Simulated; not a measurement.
# VF5Cs2Tl, PBE: a self-consistent calculation at fixed positions

Program: an electronic-structure code (development build), plane waves with its own PAW datasets. The cell is a crystal's, with a point defect. It was generated, and needn't be a real material.

## Input

Lengths are in Å, energies in eV and positions fractional. Keys for the starting density, mixing and convergence are left out.

```yaml
crystal:
  lattice:
    - [0.011545, 4.512527, 4.53989]
    - [4.512672, 0.011925, 4.53951]
    - [4.512093, 4.511568, 0.012504]
  atoms:
    - { symbol: V, position: [0.98523, 0.003796, 0.003902] }
    - { symbol: F, position: [0.785051, 0.222321, 0.188264] }
    - { symbol: F, position: [0.225187, 0.809454, 0.774846] }
    - { symbol: F, position: [0.773882, 0.195753, 0.798973] }
    - { symbol: F, position: [0.208102, 0.209748, 0.800483] }
    - { symbol: F, position: [0.762448, 0.786828, 0.213895] }
    - { symbol: Cs, position: [0.248376, 0.236398, 0.259284] }
    - { symbol: Cs, position: [0.730381, 0.759167, 0.762058] }
    - { symbol: Tl, position: [0.518952, 0.491776, 0.495208] }
kpoints:
  mp_grid: { grid: [4, 4, 4], shift: [0.5, 0.5, 0.5] }
magnetization:
  spin_polarized: false
scf:
  occupations: { method: fermi_dirac }
  lower_state_search: "off"
hamiltonian:
  pseudopotentials: { kind: paw }
  xc: pbe
basis:
  ecutwfc: 420
```

## Result

- Free energy: -29745.8442 eV per cell, -3305.0938 eV per atom (its zero depends on the PAW datasets)
- Energy extrapolated to zero smearing: -29745.6480 eV per cell
- Valence electrons: 79
- k-points at the start of the run: 32
- Spin: not polarised

Electrons near each atom are the smooth valence density's integral over a sphere (radii in Å: V 1.40, F 0.96, Cs 1.40, Tl 1.40). The spheres may overlap, only waves up to 11 Å⁻¹ are summed, and the values aren't ionic charges.

| Atom | Electrons |
|---|---|
| V 1 | 13.09 |
| F 2 | 6.75 |
| F 3 | 6.71 |
| F 4 | 6.73 |
| F 5 | 6.71 |
| F 6 | 6.71 |
| Cs 7 | 6.70 |
| Cs 8 | 6.70 |
| Tl 9 | 11.21 |

Long-wave Fourier components of the smooth valence density, as its integral over the cell times exp(-iG·r), in electrons:

| h k l | d, Å | Re | Im |
|---|---|---|---|
| 1 1 1 | 5.228 | 7.47 | 7.31 |
| 1 0 0 | 5.210 | 5.57 | 8.64 |
| 0 1 0 | 5.209 | 10.3 | -7.15 |
| 0 0 1 | 5.208 | 9.64 | 5.85 |
| 1 1 0 | 4.533 | 16.4 | -2.42 |
| 0 1 1 | 4.507 | 17.5 | 0.46 |
| 1 0 1 | 4.506 | 28.6 | 4.33 |
| 2 1 1 | 3.200 | 17.5 | -0.09 |
| 1 2 1 | 3.200 | 8.72 | 2.14 |
| 1 0 -1 | 3.192 | 7.94 | 1.83 |
| 0 1 -1 | 3.191 | 19.2 | -5.74 |
| 1 1 2 | 3.190 | 19.6 | 1.35 |
| 1 -1 0 | 3.183 | 18.5 | 3.02 |
| 2 2 1 | 2.736 | 0.30 | 5.18 |

This state isn't known to be the ground state.
